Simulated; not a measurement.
# F6AuO2, a composed functional: a self-consistent calculation at fixed positions

Program: an electronic-structure code (development build), plane waves with its own PAW datasets. The cell matches entry 1510147 of the Crystallography Open Database, at 0.985 times its volume per atom.

## Input

Lengths are in Å, energies in eV and positions fractional. Keys for the starting density, mixing and convergence are left out.

```yaml
crystal:
  lattice:
    - [4.908994, 0.0, 0.0]
    - [-1.036918, 4.838849, 0.0]
    - [-0.05504, -1.011921, 4.877469]
  atoms:
    - { symbol: F, position: [0.306, 0.951, 0.202] }
    - { symbol: F, position: [0.694, 0.049, 0.798] }
    - { symbol: Au, position: [0.0, 0.0, 0.0] }
    - { symbol: F, position: [0.227, 0.318, 0.909] }
    - { symbol: F, position: [0.773, 0.682, 0.091] }
    - { symbol: O, position: [0.459, 0.569, 0.448] }
    - { symbol: O, position: [0.541, 0.431, 0.552] }
    - { symbol: F, position: [0.083, 0.764, 0.679] }
    - { symbol: F, position: [0.917, 0.236, 0.321] }
kpoints:
  mp_grid: { grid: [4, 4, 4], shift: [0.0, 0.0, 0.0] }
magnetization:
  spin_polarized: false
scf:
  occupations: { method: fermi_dirac }
  lower_state_search: "off"
hamiltonian:
  pseudopotentials: { kind: paw }
  xc: { exchange: { rpbe: 0.75, rpw86: 0.25 }, correlation: pbe }
basis:
  ecutwfc: 420
```

## Result

- Free energy: -19173.7795 eV per cell, -2130.4199 eV per atom (its zero depends on the PAW datasets)
- Energy extrapolated to zero smearing: -19173.6726 eV per cell
- Valence electrons: 73
- k-points at the start of the run: 36
- Spin: not polarised

Electrons near each atom are the smooth valence density's integral over a sphere (radii in Å: F 0.96, Au 1.40, O 0.95). The spheres may overlap, only waves up to 11 Å⁻¹ are summed, and the values aren't ionic charges.

| Atom | Electrons |
|---|---|
| F 1 | 6.70 |
| F 2 | 6.70 |
| Au 3 | 19.04 |
| F 4 | 6.70 |
| F 5 | 6.70 |
| O 6 | 6.27 |
| O 7 | 6.27 |
| F 8 | 6.68 |
| F 9 | 6.68 |

Long-wave Fourier components of the smooth valence density, as its integral over the cell times exp(-iG·r), in electrons:

| h k l | d, Å | Re | Im |
|---|---|---|---|
| 0 0 1 | 4.878 | 14.6 | 0.00 |
| 1 0 0 | 4.793 | 13.8 | 0.00 |
| 0 1 0 | 4.738 | 13.8 | 0.00 |
| 0 1 -1 | 3.807 | 20.1 | 0.00 |
| 1 -1 0 | 3.805 | 18.1 | 0.00 |
| 1 0 -1 | 3.516 | 16.5 | 0.00 |
| 1 0 1 | 3.329 | 16.3 | 0.00 |
| 1 -1 1 | 3.192 | 12.8 | 0.00 |
| 0 1 1 | 3.098 | 17.5 | 0.00 |
| 1 1 0 | 3.056 | 14.9 | 0.00 |
| 1 -1 -1 | 2.840 | 13.2 | 0.00 |
| 1 1 -1 | 2.807 | 11.9 | 0.00 |
| 0 0 2 | 2.439 | 4.93 | 0.00 |
| 1 1 1 | 2.416 | -25.2 | 0.00 |

This state isn't known to be the ground state.
